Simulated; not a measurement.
# Rb3AuO, PBEsol: a self-consistent calculation at fixed positions

Program: an electronic-structure code (development build), plane waves with its own PAW datasets. The cell matches entry 1510260 of the Crystallography Open Database, at 0.961 times its volume per atom.

## Input

Lengths are in Å, energies in eV and positions fractional. Keys for the starting density, mixing and convergence are left out.

```yaml
crystal:
  lattice:
    - [5.42828952, 0.0, 0.0]
    - [0.0, 5.42828952, 0.0]
    - [0.0, 0.0, 5.42828952]
  atoms:
    - { symbol: Rb, position: [0.5, 0.5, 0.0] }
    - { symbol: Rb, position: [0.0, 0.5, 0.5] }
    - { symbol: Rb, position: [0.5, 0.0, 0.5] }
    - { symbol: Au, position: [0.0, 0.0, 0.0] }
    - { symbol: O, position: [0.5, 0.5, 0.5] }
kpoints:
  mp_grid: { grid: [4, 4, 4], shift: [0.5, 0.5, 0.5] }
magnetization:
  spin_polarized: false
scf:
  occupations: { method: fermi_dirac }
hamiltonian:
  pseudopotentials: { kind: paw }
  xc: pbesol
basis:
  ecutwfc: 420
```

## Result

- Free energy: -23219.4281 eV per cell, -4643.8856 eV per atom (its zero depends on the PAW datasets)
- Energy extrapolated to zero smearing: -23219.4175 eV per cell
- Valence electrons: 52
- k-points at the start of the run: 4
- Spin: not polarised

Electrons near each atom are the smooth valence density's integral over a sphere (radii in Å: Rb 1.40, Au 1.40, O 0.95). The spheres may overlap, only waves up to 11 Å⁻¹ are summed, and the values aren't ionic charges.

| Atom | Electrons |
|---|---|
| Rb 1 | 7.49 |
| Rb 2 | 7.49 |
| Rb 3 | 7.49 |
| Au 4 | 17.75 |
| O 5 | 5.52 |

Long-wave Fourier components of the smooth valence density, as its integral over the cell times exp(-iG·r), in electrons:

| h k l | d, Å | Re | Im |
|---|---|---|---|
| 0 0 1 | 5.428 | 3.61 | 0.00 |
| 0 1 0 | 5.428 | 3.61 | 0.00 |
| 1 0 0 | 5.428 | 3.61 | 0.00 |
| 0 1 1 | 3.838 | 14.1 | 0.00 |
| 0 1 -1 | 3.838 | 14.1 | 0.00 |
| 1 0 1 | 3.838 | 14.1 | 0.00 |
| 1 0 -1 | 3.838 | 14.1 | 0.00 |
| 1 1 0 | 3.838 | 14.1 | 0.00 |
| 1 -1 0 | 3.838 | 14.1 | 0.00 |
| 1 1 1 | 3.134 | 20.8 | 0.00 |
| 1 1 -1 | 3.134 | 20.8 | 0.00 |
| 1 -1 1 | 3.134 | 20.8 | 0.00 |
| 1 -1 -1 | 3.134 | 20.8 | 0.00 |
| 0 0 2 | 2.714 | 25.7 | 0.00 |

This state isn't known to be the ground state.
